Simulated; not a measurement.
# Mn2Eu2Ge2, PBE: a self-consistent calculation at fixed positions

Program: an electronic-structure code (development build), plane waves with its own PAW datasets. The cell is a known structure type with other elements put in, then strained and with its atoms displaced. It was generated, and needn't be a real material.

## Input

Lengths are in Å, energies in eV and positions fractional. Keys for the starting density, mixing and convergence are left out.

```yaml
crystal:
  lattice:
    - [4.564816, -0.00345, -0.047317]
    - [-0.00345, 4.566785, 0.053638]
    - [-0.080869, 0.091673, 7.697077]
  atoms:
    - { symbol: Mn, position: [0.992734, 0.001677, 0.998541] }
    - { symbol: Mn, position: [0.484554, 0.518371, 0.999131] }
    - { symbol: Eu, position: [0.46337, 0.993641, 0.642045] }
    - { symbol: Eu, position: [0.969091, 0.468296, 0.343565] }
    - { symbol: Ge, position: [0.498508, 0.990195, 0.222173] }
    - { symbol: Ge, position: [0.999086, 0.469652, 0.794155] }
kpoints:
  mp_grid: { grid: [4, 4, 3], shift: [0.5, 0.5, 0.0] }
magnetization:
  spin_polarized: false
scf:
  occupations: { method: fermi_dirac, width: 0.0127 }
  lower_state_search: "off"
hamiltonian:
  pseudopotentials: { kind: paw }
  xc: pbe
basis:
  ecutwfc: 420
```

## Result

- Free energy: -33904.4641 eV per cell, -5650.7440 eV per atom (its zero depends on the PAW datasets)
- Energy extrapolated to zero smearing: -33904.4466 eV per cell
- Valence electrons: 92
- k-points at the start of the run: 24
- Spin: not polarised

Electrons near each atom are the smooth valence density's integral over a sphere (radii in Å: Mn 1.40, Eu 1.40, Ge 1.40). The spheres may overlap, only waves up to 11 Å⁻¹ are summed, and the values aren't ionic charges.

| Atom | Electrons |
|---|---|
| Mn 1 | 13.99 |
| Mn 2 | 13.98 |
| Eu 3 | 14.63 |
| Eu 4 | 14.63 |
| Ge 5 | 12.75 |
| Ge 6 | 12.76 |

Long-wave Fourier components of the smooth valence density, as its integral over the cell times exp(-iG·r), in electrons:

| h k l | d, Å | Re | Im |
|---|---|---|---|
| 0 0 1 | 7.694 | 16.1 | -0.92 |
| 0 1 0 | 4.566 | 0.52 | -2.21 |
| 1 0 0 | 4.564 | 0.14 | -1.13 |
| 0 1 1 | 3.968 | -1.60 | -0.76 |
| 1 0 -1 | 3.962 | -1.91 | -3.29 |
| 1 0 1 | 3.890 | 5.75 | 2.94 |
| 0 1 -1 | 3.886 | -2.33 | 4.39 |
| 0 0 2 | 3.847 | -3.06 | 1.76 |
| 1 -1 0 | 3.230 | -18.8 | 3.42 |
| 1 1 0 | 3.226 | -17.6 | -9.17 |
| 1 -1 -1 | 3.012 | 27.3 | 3.31 |
| 1 1 1 | 2.977 | 27.2 | 3.83 |
| 0 1 2 | 2.977 | 3.94 | -23.3 |
| 1 1 -1 | 2.973 | 27.0 | 2.45 |

This state isn't known to be the ground state.
